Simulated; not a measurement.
# IrCd2Na3O6, a composed functional: a self-consistent calculation at fixed positions

Program: an electronic-structure code (development build), plane waves with its own PAW datasets. The cell is strained, with displaced atoms. It was generated, and needn't be a real material.

## Input

Lengths are in Å, energies in eV and positions fractional. Keys for the starting density, mixing and convergence are left out.

```yaml
crystal:
  lattice:
    - [2.765134, 4.728072, 0.060101]
    - [3.060797, -4.89922, 0.030577]
    - [1.91131, -0.074803, -5.48426]
  atoms:
    - { symbol: Ir, position: [4.4e-05, 0.002745, 0.99785] }
    - { symbol: Cd, position: [0.671396, 0.333033, 0.989665] }
    - { symbol: Cd, position: [0.332667, 0.662657, 0.002584] }
    - { symbol: Na, position: [0.49667, 0.498095, 0.498003] }
    - { symbol: Na, position: [0.843116, 0.165577, 0.491289] }
    - { symbol: Na, position: [0.168069, 0.826653, 0.501637] }
    - { symbol: O, position: [0.644344, 0.924656, 0.219065] }
    - { symbol: O, position: [0.068043, 0.356837, 0.785731] }
    - { symbol: O, position: [0.35807, 0.069321, 0.781597] }
    - { symbol: O, position: [0.930656, 0.639662, 0.221159] }
    - { symbol: O, position: [0.781294, 0.774663, 0.795181] }
    - { symbol: O, position: [0.219742, 0.215489, 0.202211] }
kpoints:
  mp_grid: { grid: [4, 4, 3], shift: [0.5, 0.0, 0.0] }
magnetization:
  spin_polarized: false
scf:
  occupations: { method: fermi_dirac }
  lower_state_search: "off"
hamiltonian:
  pseudopotentials: { kind: paw }
  xc: { exchange: r2scan, correlation: pbesol }
basis:
  ecutwfc: 500
```

## Result

- Free energy: -36407.5451 eV per cell, -3033.9621 eV per atom (its zero depends on the PAW datasets)
- Energy extrapolated to zero smearing: -36407.4233 eV per cell
- Valence electrons: 120
- k-points at the start of the run: 24
- Spin: not polarised

Electrons near each atom are the smooth valence density's integral over a sphere (radii in Å: Ir 1.40, Cd 1.40, Na 1.40, O 0.95). The spheres may overlap, only waves up to 11 Å⁻¹ are summed, and the values aren't ionic charges.

| Atom | Electrons |
|---|---|
| Ir 1 | 16.34 |
| Cd 2 | 18.69 |
| Cd 3 | 18.68 |
| Na 4 | 8.38 |
| Na 5 | 8.38 |
| Na 6 | 8.38 |
| O 7 | 5.69 |
| O 8 | 5.69 |
| O 9 | 5.68 |
| O 10 | 5.65 |
| O 11 | 5.68 |
| O 12 | 5.69 |

Long-wave Fourier components of the smooth valence density, as its integral over the cell times exp(-iG·r), in electrons:

| h k l | d, Å | Re | Im |
|---|---|---|---|
| 0 0 1 | 5.513 | 32.6 | 0.54 |
| 0 1 0 | 4.907 | 0.99 | -0.18 |
| 1 -1 0 | 4.807 | 2.43 | 0.86 |
| 1 0 0 | 4.681 | 2.64 | -0.14 |
| 0 1 1 | 4.322 | 0.86 | -1.12 |
| 1 0 1 | 4.144 | -0.42 | 0.07 |
| 1 -1 -1 | 3.637 | -3.59 | 0.60 |
| 1 -1 1 | 3.610 | -0.47 | -0.09 |
| 0 1 -1 | 3.239 | -5.92 | -0.30 |
| 1 0 -1 | 3.181 | -4.21 | 0.70 |
| 1 1 1 | 2.854 | 14.6 | -0.02 |
| 1 -2 0 | 2.840 | 14.0 | 0.30 |
| 1 1 0 | 2.763 | 30.3 | -0.49 |
| 0 1 2 | 2.759 | -5.79 | -0.97 |

This state isn't known to be the ground state.
